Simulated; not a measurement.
# Mn6As4, r2SCAN: a self-consistent calculation at fixed positions

Program: an electronic-structure code (development build), plane waves with its own PAW datasets. The cell is a known structure type with other elements put in, then strained and with its atoms displaced. It was generated, and needn't be a real material.

## Input

Lengths are in Å, energies in eV and positions fractional. Keys for the starting density, mixing and convergence are left out.

```yaml
crystal:
  lattice:
    - [5.982277, 0.009759, 0.026992]
    - [0.009759, 6.002758, -0.021909]
    - [0.026992, -0.021909, 5.983784]
  atoms:
    - { symbol: Mn, position: [0.003474, 0.505536, 0.502995] }
    - { symbol: Mn, position: [0.984073, 0.507887, 0.00977] }
    - { symbol: Mn, position: [0.509098, 0.988196, 0.511753] }
    - { symbol: Mn, position: [0.994586, 0.995985, 0.494062] }
    - { symbol: Mn, position: [0.506004, 0.990886, 0.008041] }
    - { symbol: Mn, position: [0.508652, 0.500398, 0.997527] }
    - { symbol: As, position: [0.259217, 0.255922, 0.233812] }
    - { symbol: As, position: [0.25308, 0.764621, 0.752297] }
    - { symbol: As, position: [0.762092, 0.74402, 0.240136] }
    - { symbol: As, position: [0.765193, 0.249625, 0.744661] }
kpoints:
  mp_grid: { grid: [3, 3, 3], shift: [0.0, 0.0, 0.0] }
magnetization:
  spin_polarized: false
scf:
  occupations: { method: fermi_dirac }
  lower_state_search: "off"
hamiltonian:
  pseudopotentials: { kind: paw }
  xc: r2scan
basis:
  ecutwfc: 500
```

## Result

- Free energy: -42869.8520 eV per cell, -4286.9852 eV per atom (its zero depends on the PAW datasets)
- Energy extrapolated to zero smearing: -42869.3240 eV per cell
- Valence electrons: 150
- k-points at the start of the run: 14
- Spin: not polarised

Electrons near each atom are the smooth valence density's integral over a sphere (radii in Å: Mn 1.40, As 1.40). The spheres may overlap, only waves up to 11 Å⁻¹ are summed, and the values aren't ionic charges.

| Atom | Electrons |
|---|---|
| Mn 1 | 14.17 |
| Mn 2 | 14.27 |
| Mn 3 | 14.15 |
| Mn 4 | 14.19 |
| Mn 5 | 14.21 |
| Mn 6 | 14.20 |
| As 7 | 14.08 |
| As 8 | 14.12 |
| As 9 | 14.24 |
| As 10 | 14.13 |

Long-wave Fourier components of the smooth valence density, as its integral over the cell times exp(-iG·r), in electrons:

| h k l | d, Å | Re | Im |
|---|---|---|---|
| 0 1 0 | 6.003 | 0.21 | 3.22 |
| 0 0 1 | 5.984 | 1.94 | -0.47 |
| 1 0 0 | 5.982 | 1.23 | 3.46 |
| 0 1 -1 | 4.253 | -24.5 | -2.44 |
| 1 0 1 | 4.250 | -24.4 | -0.31 |
| 1 1 0 | 4.244 | -24.5 | -1.23 |
| 1 -1 0 | 4.230 | -24.1 | -1.09 |
| 0 1 1 | 4.222 | -24.2 | 2.02 |
| 1 0 -1 | 4.212 | -24.6 | 1.18 |
| 1 -1 1 | 3.473 | 0.18 | -46.4 |
| 1 1 1 | 3.464 | 1.67 | 41.0 |
| 1 1 -1 | 3.460 | -5.72 | -45.9 |
| 1 -1 -1 | 3.436 | 3.95 | 40.5 |
| 0 2 0 | 3.001 | 22.0 | 3.26 |

This state isn't known to be the ground state.
